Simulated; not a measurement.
# Zn, a composed functional: a self-consistent calculation at fixed positions

Program: an electronic-structure code (development build), plane waves with its own PAW datasets. The system is an isolated atom, molecule or cluster in a periodic box.

## Input

Lengths are in Å, energies in eV and positions fractional. Keys for the starting density, mixing and convergence are left out.

```yaml
crystal:
  lattice:
    - [11.58272, 0.0, 0.0]
    - [0.0, 11.365414, 0.0]
    - [0.0, 0.0, 11.216655]
  atoms:
    - { symbol: Zn, position: [0.014328, 0.073398, 0.248831] }
kpoints:
  mp_grid: { grid: [1, 1, 1], shift: [0.0, 0.0, 0.0] }
magnetization:
  spin_polarized: false
scf:
  occupations: { method: fermi_dirac }
  lower_state_search: "off"
hamiltonian:
  pseudopotentials: { kind: paw }
  xc: { exchange: r2scan, correlation: pbe }
basis:
  ecutwfc: 500
```

## Result

- Free energy: -3323.2841 eV per cell, -3323.2841 eV per atom (its zero depends on the PAW datasets)
- Energy extrapolated to zero smearing: -3323.2841 eV per cell
- Valence electrons: 12
- k-points at the start of the run: 1
- Spin: not polarised

Electrons near each atom are the smooth valence density's integral over a sphere (radii in Å: Zn 1.40). The spheres may overlap, only waves up to 11 Å⁻¹ are summed, and the values aren't ionic charges.

| Atom | Electrons |
|---|---|
| Zn 1 | 10.82 |

Long-wave Fourier components of the smooth valence density, as its integral over the cell times exp(-iG·r), in electrons:

| h k l | d, Å | Re | Im |
|---|---|---|---|
| 1 0 0 | 11.583 | 11.6 | -1.05 |
| 0 1 0 | 11.365 | 10.4 | -5.17 |
| 0 0 1 | 11.217 | 0.09 | -11.6 |
| 1 1 0 | 8.112 | 9.62 | -5.91 |
| 1 -1 0 | 8.112 | 10.5 | 4.10 |
| 1 0 1 | 8.058 | -0.93 | -11.2 |
| 1 0 -1 | 8.058 | 1.10 | 11.2 |
| 0 1 1 | 7.983 | -4.94 | -10.1 |
| 0 1 -1 | 7.983 | 5.09 | 10.1 |
| 1 1 1 | 6.573 | -5.67 | -9.38 |
| 1 1 -1 | 6.573 | 5.81 | 9.29 |
| 1 -1 1 | 6.573 | 4.05 | -10.2 |
| 1 -1 -1 | 6.573 | -3.90 | 10.2 |
| 2 0 0 | 5.791 | 10.5 | -1.92 |

This state isn't known to be the ground state.
